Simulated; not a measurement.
# H6B2ScLa, r2SCAN: a self-consistent calculation at fixed positions

Program: an electronic-structure code (development build), plane waves with its own PAW datasets. The cell is a crystal's, with a point defect. It was generated, and needn't be a real material.

## Input

Lengths are in Å, energies in eV and positions fractional. Keys for the starting density, mixing and convergence are left out.

```yaml
crystal:
  lattice:
    - [6.188477, 0.201447, 0.167903]
    - [0.161336, 4.995939, -0.003601]
    - [-1.14822, -0.043628, 3.669705]
  atoms:
    - { symbol: H, position: [0.380016, 0.240381, 0.303309] }
    - { symbol: H, position: [0.623843, 0.736147, 0.665324] }
    - { symbol: B, position: [0.265561, 0.262862, 0.005568] }
    - { symbol: B, position: [0.745638, 0.739561, 0.998913] }
    - { symbol: Sc, position: [0.780999, 0.246985, 0.629792] }
    - { symbol: La, position: [0.223989, 0.740864, 0.393052] }
    - { symbol: H, position: [0.167637, 0.01601, 0.826664] }
    - { symbol: H, position: [0.813494, 0.536669, 0.167712] }
    - { symbol: H, position: [0.819499, 0.976312, 0.136997] }
    - { symbol: H, position: [0.172453, 0.492414, 0.848888] }
kpoints:
  mp_grid: { grid: [3, 4, 5], shift: [0.0, 0.0, 0.5] }
magnetization:
  spin_polarized: false
scf:
  occupations: { method: fermi_dirac, width: 0.0708 }
  lower_state_search: "off"
hamiltonian:
  pseudopotentials: { kind: paw }
  xc: r2scan
basis:
  ecutwfc: 500
```

## Result

- Free energy: -8813.2705 eV per cell, -881.3271 eV per atom (its zero depends on the PAW datasets)
- Energy extrapolated to zero smearing: -8813.2348 eV per cell
- Valence electrons: 34
- k-points at the start of the run: 31
- Spin: not polarised

Electrons near each atom are the smooth valence density's integral over a sphere (radii in Å: H 0.66, B 1.15, Sc 1.40, La 1.40). The spheres may overlap, only waves up to 11 Å⁻¹ are summed, and the values aren't ionic charges.

| Atom | Electrons |
|---|---|
| H 1 | 0.81 |
| H 2 | 0.73 |
| B 3 | 2.96 |
| B 4 | 3.04 |
| Sc 5 | 9.26 |
| La 6 | 8.22 |
| H 7 | 0.68 |
| H 8 | 0.79 |
| H 9 | 0.71 |
| H 10 | 0.74 |

Long-wave Fourier components of the smooth valence density, as its integral over the cell times exp(-iG·r), in electrons:

| h k l | d, Å | Re | Im |
|---|---|---|---|
| 1 0 0 | 5.948 | 3.12 | 1.03 |
| 0 1 0 | 4.988 | -0.60 | -1.12 |
| 1 1 0 | 3.942 | 7.84 | 0.11 |
| 1 -1 0 | 3.712 | -7.29 | 0.75 |
| 0 0 1 | 3.700 | -4.33 | 1.93 |
| 1 0 -1 | 3.613 | 6.45 | -1.38 |
| 1 1 -1 | 2.985 | -11.9 | -1.86 |
| 0 1 -1 | 2.977 | -6.02 | 0.92 |
| 2 0 0 | 2.974 | -13.6 | 1.19 |
| 0 1 1 | 2.966 | 5.78 | 1.46 |
| 1 -1 -1 | 2.870 | 11.2 | 1.52 |
| 1 0 1 | 2.817 | -5.84 | -0.61 |
| 2 0 -1 | 2.705 | 2.84 | 1.38 |
| 2 1 0 | 2.626 | 4.68 | 2.26 |

This state isn't known to be the ground state.
